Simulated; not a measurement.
# Tl2Ni2Bi, PBE: a self-consistent calculation at fixed positions

Program: an electronic-structure code (development build), plane waves with its own PAW datasets. The cell is a crystal's, with a point defect. It was generated, and needn't be a real material.

## Input

Lengths are in Å, energies in eV and positions fractional. Keys for the starting density, mixing and convergence are left out.

```yaml
crystal:
  lattice:
    - [5.060339, -0.08796, 0.009615]
    - [-2.606345, 4.308522, 0.015363]
    - [0.012024, 0.029126, 6.053147]
  atoms:
    - { symbol: Tl, position: [0.388318, 0.632692, 0.281407] }
    - { symbol: Tl, position: [0.60958, 0.31543, 0.718938] }
    - { symbol: Ni, position: [0.954959, 0.012704, 0.031719] }
    - { symbol: Ni, position: [0.951706, 0.009017, 0.490514] }
    - { symbol: Bi, position: [0.776211, 0.291069, 0.193197] }
kpoints:
  mp_grid: { grid: [4, 4, 3], shift: [0.0, 0.0, 0.0] }
magnetization:
  spin_polarized: false
scf:
  occupations: { method: fermi_dirac }
  lower_state_search: "off"
hamiltonian:
  pseudopotentials: { kind: paw }
  xc: pbe
basis:
  ecutwfc: 420
```

## Result

- Free energy: -46960.0343 eV per cell, -9392.0069 eV per atom (its zero depends on the PAW datasets)
- Energy extrapolated to zero smearing: -46959.9588 eV per cell
- Valence electrons: 77
- k-points at the start of the run: 26
- Spin: not polarised

Electrons near each atom are the smooth valence density's integral over a sphere (radii in Å: Tl 1.40, Ni 1.38, Bi 1.40). The spheres may overlap, only waves up to 11 Å⁻¹ are summed, and the values aren't ionic charges.

| Atom | Electrons |
|---|---|
| Tl 1 | 11.40 |
| Tl 2 | 11.20 |
| Ni 3 | 17.49 |
| Ni 4 | 17.21 |
| Bi 5 | 13.10 |

Long-wave Fourier components of the smooth valence density, as its integral over the cell times exp(-iG·r), in electrons:

| h k l | d, Å | Re | Im |
|---|---|---|---|
| 0 0 1 | 6.053 | -0.19 | -16.0 |
| 1 -1 0 | 4.419 | 16.3 | 10.5 |
| 1 0 0 | 4.284 | 17.3 | 19.4 |
| 0 1 0 | 4.262 | 18.4 | -14.0 |
| 1 -1 -1 | 3.571 | -19.3 | -3.00 |
| 1 -1 1 | 3.567 | 13.0 | 2.25 |
| 1 0 1 | 3.511 | 2.29 | -2.29 |
| 0 1 1 | 3.501 | 4.99 | -2.64 |
| 1 0 -1 | 3.483 | 3.24 | 7.93 |
| 0 1 -1 | 3.469 | -3.79 | -3.65 |
| 0 0 2 | 3.026 | 7.21 | -8.87 |
| 2 -1 0 | 2.529 | 27.2 | 7.71 |
| 1 -2 0 | 2.516 | 34.1 | 1.37 |
| 1 -1 -2 | 2.499 | 31.3 | 7.10 |

This state isn't known to be the ground state.
